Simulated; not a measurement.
# Zr2Se4Ge4Hf2, a composed functional: a self-consistent calculation at fixed positions

Program: an electronic-structure code (development build), plane waves with its own PAW datasets. The cell is a stack of two films. It was generated, and needn't be a real material.

## Input

Lengths are in Å, energies in eV and positions fractional. Keys for the starting density, mixing and convergence are left out.

```yaml
crystal:
  lattice:
    - [3.717752, -0.058752, -0.011588]
    - [-0.130244, 8.461678, -0.372234]
    - [-0.025581, -0.370656, 8.427609]
  atoms:
    - { symbol: Zr, position: [0.816496, 0.754406, 0.122887] }
    - { symbol: Zr, position: [0.425213, 0.202754, 0.361166] }
    - { symbol: Se, position: [0.783807, 0.087539, 0.114732] }
    - { symbol: Se, position: [0.309921, 0.869386, 0.354819] }
    - { symbol: Ge, position: [0.358483, 0.479661, 0.119465] }
    - { symbol: Ge, position: [0.876116, 0.459699, 0.32599] }
    - { symbol: Se, position: [0.878199, 0.815604, 0.86528] }
    - { symbol: Se, position: [0.358668, 0.548277, 0.645301] }
    - { symbol: Ge, position: [0.403974, 0.181897, 0.863493] }
    - { symbol: Ge, position: [0.803629, 0.160452, 0.632316] }
    - { symbol: Hf, position: [0.844585, 0.441478, 0.875322] }
    - { symbol: Hf, position: [0.317079, 0.887557, 0.621137] }
kpoints:
  mp_grid: { grid: [5, 2, 2], shift: [0.5, 0.0, 0.0] }
magnetization:
  spin_polarized: false
scf:
  occupations: { method: fermi_dirac }
  lower_state_search: "off"
hamiltonian:
  pseudopotentials: { kind: paw }
  xc: { exchange: r2scan, correlation: pbe }
basis:
  ecutwfc: 500
```

## Result

- Free energy: -78976.6482 eV per cell, -6581.3874 eV per atom (its zero depends on the PAW datasets)
- Energy extrapolated to zero smearing: -78976.5851 eV per cell
- Valence electrons: 196
- k-points at the start of the run: 12
- Spin: not polarised

Electrons near each atom are the smooth valence density's integral over a sphere (radii in Å: Zr 1.40, Se 1.40, Ge 1.40, Hf 1.40). The spheres may overlap, only waves up to 11 Å⁻¹ are summed, and the values aren't ionic charges.

| Atom | Electrons |
|---|---|
| Zr 1 | 10.10 |
| Zr 2 | 9.88 |
| Se 3 | 15.12 |
| Se 4 | 15.50 |
| Ge 5 | 13.18 |
| Ge 6 | 12.88 |
| Se 7 | 15.32 |
| Se 8 | 15.02 |
| Ge 9 | 12.94 |
| Ge 10 | 13.06 |
| Hf 11 | 23.80 |
| Hf 12 | 24.01 |

Long-wave Fourier components of the smooth valence density, as its integral over the cell times exp(-iG·r), in electrons:

| h k l | d, Å | Re | Im |
|---|---|---|---|
| 0 1 0 | 8.434 | 0.66 | 0.87 |
| 0 0 1 | 8.403 | 6.60 | 18.7 |
| 0 1 -1 | 6.233 | -16.9 | -10.1 |
| 0 1 1 | 5.707 | -20.6 | -9.34 |
| 0 2 0 | 4.217 | 19.5 | 23.1 |
| 0 0 2 | 4.202 | -14.9 | -2.33 |
| 0 2 -1 | 3.909 | 6.06 | -3.17 |
| 0 1 -2 | 3.900 | -6.76 | 17.1 |
| 1 0 0 | 3.716 | -5.87 | 4.61 |
| 0 2 1 | 3.643 | -2.70 | -9.84 |
| 0 1 2 | 3.635 | 18.1 | -15.7 |
| 1 -1 0 | 3.441 | -30.8 | -14.8 |
| 1 0 -1 | 3.409 | 16.2 | 35.2 |
| 1 0 1 | 3.389 | 18.4 | 37.1 |

This state isn't known to be the ground state.
